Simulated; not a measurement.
# Pd7Mn7, PBE: a self-consistent calculation at fixed positions

Program: an electronic-structure code (development build), plane waves with its own PAW datasets. The cell is a slab in vacuum. It was generated, and needn't be a real material.

## Input

Lengths are in Å, energies in eV and positions fractional. Keys for the starting density, mixing and convergence are left out.

```yaml
crystal:
  lattice:
    - [4.630974, 0.0, 0.0]
    - [2.69706, -3.736096, 0.0]
    - [0.0, 0.0, 20.365665]
  atoms:
    - { symbol: Pd, position: [0.252602, 0.252264, 0.062557] }
    - { symbol: Pd, position: [0.948196, 0.893943, 0.150255] }
    - { symbol: Pd, position: [0.605903, 0.565414, 0.234302] }
    - { symbol: Pd, position: [0.290782, 0.224455, 0.320192] }
    - { symbol: Pd, position: [0.979303, 0.865511, 0.406526] }
    - { symbol: Pd, position: [0.651002, 0.520777, 0.495184] }
    - { symbol: Pd, position: [0.338956, 0.183556, 0.575838] }
    - { symbol: Mn, position: [0.933192, 0.911313, 0.022681] }
    - { symbol: Mn, position: [0.599167, 0.570749, 0.104776] }
    - { symbol: Mn, position: [0.272717, 0.221348, 0.191429] }
    - { symbol: Mn, position: [0.950539, 0.880693, 0.277713] }
    - { symbol: Mn, position: [0.640767, 0.540293, 0.361432] }
    - { symbol: Mn, position: [0.326317, 0.180906, 0.450897] }
    - { symbol: Mn, position: [0.008606, 0.837832, 0.537499] }
kpoints:
  mp_grid: { grid: [5, 5, 1], shift: [0.5, 0.0, 0.0] }
magnetization:
  spin_polarized: false
scf:
  occupations: { method: fermi_dirac }
  lower_state_search: "off"
hamiltonian:
  pseudopotentials: { kind: paw }
  xc: pbe
basis:
  ecutwfc: 420
```

## Result

- Free energy: -76087.9732 eV per cell, -5434.8552 eV per atom (its zero depends on the PAW datasets)
- Energy extrapolated to zero smearing: -76087.1907 eV per cell
- Valence electrons: 231
- k-points at the start of the run: 13
- Spin: not polarised

Electrons near each atom are the smooth valence density's integral over a sphere (radii in Å: Pd 1.40, Mn 1.40). The spheres may overlap, only waves up to 11 Å⁻¹ are summed, and the values aren't ionic charges.

| Atom | Electrons |
|---|---|
| Pd 1 | 17.23 |
| Pd 2 | 17.32 |
| Pd 3 | 17.32 |
| Pd 4 | 17.32 |
| Pd 5 | 17.29 |
| Pd 6 | 17.23 |
| Pd 7 | 17.11 |
| Mn 8 | 14.02 |
| Mn 9 | 14.23 |
| Mn 10 | 14.32 |
| Mn 11 | 14.34 |
| Mn 12 | 14.29 |
| Mn 13 | 14.30 |
| Mn 14 | 14.20 |

Long-wave Fourier components of the smooth valence density, as its integral over the cell times exp(-iG·r), in electrons:

| h k l | d, Å | Re | Im |
|---|---|---|---|
| 0 0 1 | 20.366 | -36.4 | -109 |
| 0 0 2 | 10.183 | 28.2 | -22.6 |
| 0 0 3 | 6.789 | -19.0 | -11.2 |
| 0 0 4 | 5.091 | 8.78 | -28.5 |
| 1 1 0 | 4.113 | -6.85 | 11.3 |
| 0 0 5 | 4.073 | -1.12 | 1.36 |
| 1 1 1 | 4.031 | 2.90 | -0.64 |
| 1 1 -1 | 4.031 | 6.50 | 6.22 |
| 1 1 2 | 3.813 | 1.64 | 16.0 |
| 1 1 -2 | 3.813 | -4.87 | 2.65 |
| 1 0 0 | 3.755 | 6.27 | -11.0 |
| 0 1 0 | 3.736 | 10.8 | -3.64 |
| 1 0 1 | 3.693 | 12.5 | 1.88 |
| 1 0 -1 | 3.693 | 6.94 | 6.27 |

This state isn't known to be the ground state.
